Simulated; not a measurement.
# Rh3Th, PBE: a self-consistent calculation at fixed positions

Program: an electronic-structure code (development build), plane waves with its own PAW datasets. The cell matches entry 1522560 of the Crystallography Open Database, at 1.023 times its volume per atom.

## Input

Lengths are in Å, energies in eV and positions fractional. Keys for the starting density, mixing and convergence are left out.

```yaml
crystal:
  lattice:
    - [4.177287, 0.0, 0.0]
    - [0.0, 4.177287, 0.0]
    - [0.0, 0.0, 4.177287]
  atoms:
    - { symbol: Rh, position: [0.0, 0.5, 0.5] }
    - { symbol: Rh, position: [0.5, 0.0, 0.5] }
    - { symbol: Rh, position: [0.5, 0.5, 0.0] }
    - { symbol: Th, position: [0.0, 0.0, 0.0] }
kpoints:
  mp_grid: { grid: [4, 4, 4], shift: [0.5, 0.5, 0.5] }
magnetization:
  spin_polarized: false
scf:
  occupations: { method: fermi_dirac, width: 0.08 }
  lower_state_search: "off"
hamiltonian:
  pseudopotentials: { kind: paw }
  xc: pbe
basis:
  ecutwfc: 420
```

## Result

- Free energy: -32444.9710 eV per cell, -8111.2428 eV per atom (its zero depends on the PAW datasets)
- Energy extrapolated to zero smearing: -32444.8898 eV per cell
- Valence electrons: 63
- k-points at the start of the run: 4
- Spin: not polarised

Electrons near each atom are the smooth valence density's integral over a sphere (radii in Å: Rh 1.40, Th 1.40). The spheres may overlap, only waves up to 11 Å⁻¹ are summed, and the values aren't ionic charges.

| Atom | Electrons |
|---|---|
| Rh 1 | 16.22 |
| Rh 2 | 16.22 |
| Rh 3 | 16.22 |
| Th 4 | 8.76 |

Long-wave Fourier components of the smooth valence density, as its integral over the cell times exp(-iG·r), in electrons:

| h k l | d, Å | Re | Im |
|---|---|---|---|
| 0 0 1 | 4.177 | -6.77 | 0.00 |
| 0 1 0 | 4.177 | -6.77 | 0.00 |
| 1 0 0 | 4.177 | -6.77 | 0.00 |
| 0 1 1 | 2.954 | -6.85 | 0.00 |
| 0 1 -1 | 2.954 | -6.85 | 0.00 |
| 1 0 1 | 2.954 | -6.85 | 0.00 |
| 1 0 -1 | 2.954 | -6.85 | 0.00 |
| 1 1 0 | 2.954 | -6.85 | 0.00 |
| 1 -1 0 | 2.954 | -6.85 | 0.00 |
| 1 1 1 | 2.412 | 27.9 | 0.00 |
| 1 1 -1 | 2.412 | 27.9 | 0.00 |
| 1 -1 1 | 2.412 | 27.9 | 0.00 |
| 1 -1 -1 | 2.412 | 27.9 | 0.00 |
| 0 0 2 | 2.089 | 22.6 | 0.00 |

This state isn't known to be the ground state.
